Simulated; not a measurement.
# Ti2O4, a composed functional: a self-consistent calculation at fixed positions

Program: an electronic-structure code (development build), plane waves with its own PAW datasets. The cell is strained, with displaced atoms. It was generated, and needn't be a real material.

## Input

Lengths are in Å, energies in eV and positions fractional. Keys for the starting density, mixing and convergence are left out.

```yaml
crystal:
  lattice:
    - [-1.9401369, 1.95239473, 4.8487813]
    - [1.92620968, -1.92282009, 4.83149034]
    - [1.93799177, 1.92067496, -4.83702608]
  atoms:
    - { symbol: Ti, position: [0.97901843, 0.96665769, 0.96322096], spin: 1.0 }
    - { symbol: Ti, position: [0.75721988, 0.2543171, 0.48530246], spin: 1.0 }
    - { symbol: O, position: [0.17101846, 0.16523274, 0.98127125] }
    - { symbol: O, position: [0.90427323, 0.43178083, 0.48965358] }
    - { symbol: O, position: [0.58656978, 0.07386991, 0.50562525] }
    - { symbol: O, position: [0.83433174, 0.81618151, 0.00694251] }
kpoints:
  mp_grid: { grid: [3, 3, 4], shift: [0, 0, 0] }
magnetization:
  spin_polarized: true
scf:
  occupations: { method: fermi_dirac, width: 0.1348 }
hamiltonian:
  pseudopotentials: { kind: paw }
  xc: { preset: r2scan0, exx: 0.187 }
basis:
  ecutwfc: 500
```

## Result

The hybrid ran on the mesh above. Its free energy and density were then corrected to a 5×5×7 mesh, by adding the change that an r2SCAN run showed between the two meshes.

- Free energy: -7283.9601 eV per cell, -1213.9933 eV per atom (its zero depends on the PAW datasets)
- Valence electrons: 48
- k-points at the start of the run: 19
- Spin: collinear, with every site's spin moment under 0.01 μB

Electrons near each atom are the smooth valence density's integral over a sphere (radii in Å: Ti 1.40, O 0.95). The spheres may overlap, only waves up to 11 Å⁻¹ are summed, and the values aren't ionic charges.

| Atom | Electrons |
|---|---|
| Ti 1 | 12.60 |
| Ti 2 | 13.03 |
| O 3 | 5.82 |
| O 4 | 6.12 |
| O 5 | 5.83 |
| O 6 | 6.00 |

Long-wave Fourier components of the smooth valence density, as its integral over the cell times exp(-iG·r), in electrons:

| h k l | d, Å | Re | Im |
|---|---|---|---|
| 1 1 -1 | 4.840 | -0.52 | 2.38 |
| 1 0 0 | 3.603 | 13.1 | 14.4 |
| 1 0 -1 | 3.592 | 11.2 | -14.0 |
| 0 1 -1 | 3.588 | 12.9 | 11.7 |
| 0 1 0 | 3.585 | 12.1 | -10.4 |
| 1 -1 0 | 2.737 | 0.02 | -1.46 |
| 0 0 1 | 2.734 | -0.18 | 1.10 |
| 2 1 -1 | 2.486 | -3.52 | 3.63 |
| 2 1 -2 | 2.480 | 0.26 | -1.66 |
| 1 2 -1 | 2.473 | -1.03 | -0.46 |
| 1 2 -2 | 2.472 | -3.10 | 2.35 |
| 2 2 -2 | 2.420 | 6.53 | -0.61 |
| 2 0 -1 | 2.389 | 3.72 | -0.73 |
| 1 1 0 | 2.383 | 3.19 | 1.33 |

This state isn't known to be the ground state. A hybrid can settle in a wrong state on a partly filled d or f shell, so these values are doubtful.
